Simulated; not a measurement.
# S4C8N4Ca, r2SCAN: a self-consistent calculation at fixed positions

Program: an electronic-structure code (development build), plane waves with its own PAW datasets. The system is an isolated atom, molecule or cluster in a periodic box.

## Input

Lengths are in Å, energies in eV and positions fractional. Keys for the starting density, mixing and convergence are left out.

```yaml
crystal:
  lattice:
    - [17.584706, 0.0, 0.0]
    - [0.0, 17.610992, 0.0]
    - [0.0, 0.0, 18.438205]
  atoms:
    - { symbol: S, position: [0.643542905, 0.476569493, 0.468164574] }
    - { symbol: C, position: [0.617629509, 0.37058416, 0.596678786] }
    - { symbol: "N", position: [0.475327061, 0.383875538, 0.483417608] }
    - { symbol: C, position: [0.516035111, 0.338559237, 0.458130616] }
    - { symbol: S, position: [0.364007112, 0.623968768, 0.479295164] }
    - { symbol: S, position: [0.564131561, 0.433278534, 0.632899816] }
    - { symbol: "N", position: [0.54781254, 0.636665157, 0.471484994] }
    - { symbol: "N", position: [0.497741041, 0.60233427, 0.620590806] }
    - { symbol: "N", position: [0.376529926, 0.47468923, 0.580557668] }
    - { symbol: C, position: [0.558977338, 0.661440763, 0.414653182] }
    - { symbol: C, position: [0.485953442, 0.579224647, 0.676629921] }
    - { symbol: C, position: [0.339065319, 0.519887166, 0.607115582] }
    - { symbol: Ca, position: [0.490692583, 0.517047919, 0.512913513] }
    - { symbol: C, position: [0.660934681, 0.51110426, 0.392909396] }
    - { symbol: C, position: [0.512760759, 0.449560951, 0.323370079] }
    - { symbol: S, position: [0.459252715, 0.511313281, 0.358000816] }
    - { symbol: C, position: [0.379318451, 0.65759601, 0.400592868] }
kpoints:
  mp_grid: { grid: [1, 1, 1], shift: [0.0, 0.0, 0.0] }
magnetization:
  spin_polarized: false
scf:
  occupations: { method: methfessel_paxton, width: 0.016 }
  lower_state_search: "off"
hamiltonian:
  pseudopotentials: { kind: paw }
  xc: r2scan
basis:
  ecutwfc: 500
```

## Result

- Free energy: -8973.6936 eV per cell, -527.8643 eV per atom (its zero depends on the PAW datasets)
- Energy extrapolated to zero smearing: -8973.6936 eV per cell
- Valence electrons: 86
- k-points at the start of the run: 1
- Spin: not polarised

Electrons near each atom are the smooth valence density's integral over a sphere (radii in Å: S 1.32, C 1.06, N 1.02, Ca 1.40). The spheres may overlap, only waves up to 11 Å⁻¹ are summed, and the values aren't ionic charges.

| Atom | Electrons |
|---|---|
| S 1 | 5.72 |
| C 2 | 3.53 |
| N 3 | 5.30 |
| C 4 | 4.37 |
| S 5 | 5.60 |
| S 6 | 5.59 |
| N 7 | 5.33 |
| N 8 | 5.38 |
| N 9 | 5.35 |
| C 10 | 4.44 |
| C 11 | 4.53 |
| C 12 | 4.48 |
| Ca 13 | 8.42 |
| C 14 | 3.63 |
| C 15 | 3.57 |
| S 16 | 5.66 |
| C 17 | 3.55 |

Long-wave Fourier components of the smooth valence density, as its integral over the cell times exp(-iG·r), in electrons:

| h k l | d, Å | Re | Im |
|---|---|---|---|
| 0 0 1 | 18.438 | -69.8 | -0.04 |
| 0 1 0 | 17.611 | -70.4 | 6.80 |
| 1 0 0 | 17.585 | -71.6 | -0.67 |
| 0 1 1 | 12.735 | 58.8 | -6.60 |
| 0 1 -1 | 12.735 | 54.1 | -4.36 |
| 1 0 1 | 12.725 | 59.8 | 0.64 |
| 1 0 -1 | 12.725 | 55.5 | 0.68 |
| 1 1 0 | 12.444 | 64.4 | -4.80 |
| 1 -1 0 | 12.444 | 52.0 | 5.62 |
| 1 1 1 | 10.314 | -55.2 | 5.42 |
| 1 1 -1 | 10.314 | -47.3 | 1.89 |
| 1 -1 1 | 10.314 | -43.4 | -4.27 |
| 1 -1 -1 | 10.314 | -39.3 | -4.51 |
| 0 0 2 | 9.219 | 34.0 | 0.93 |

This state isn't known to be the ground state.
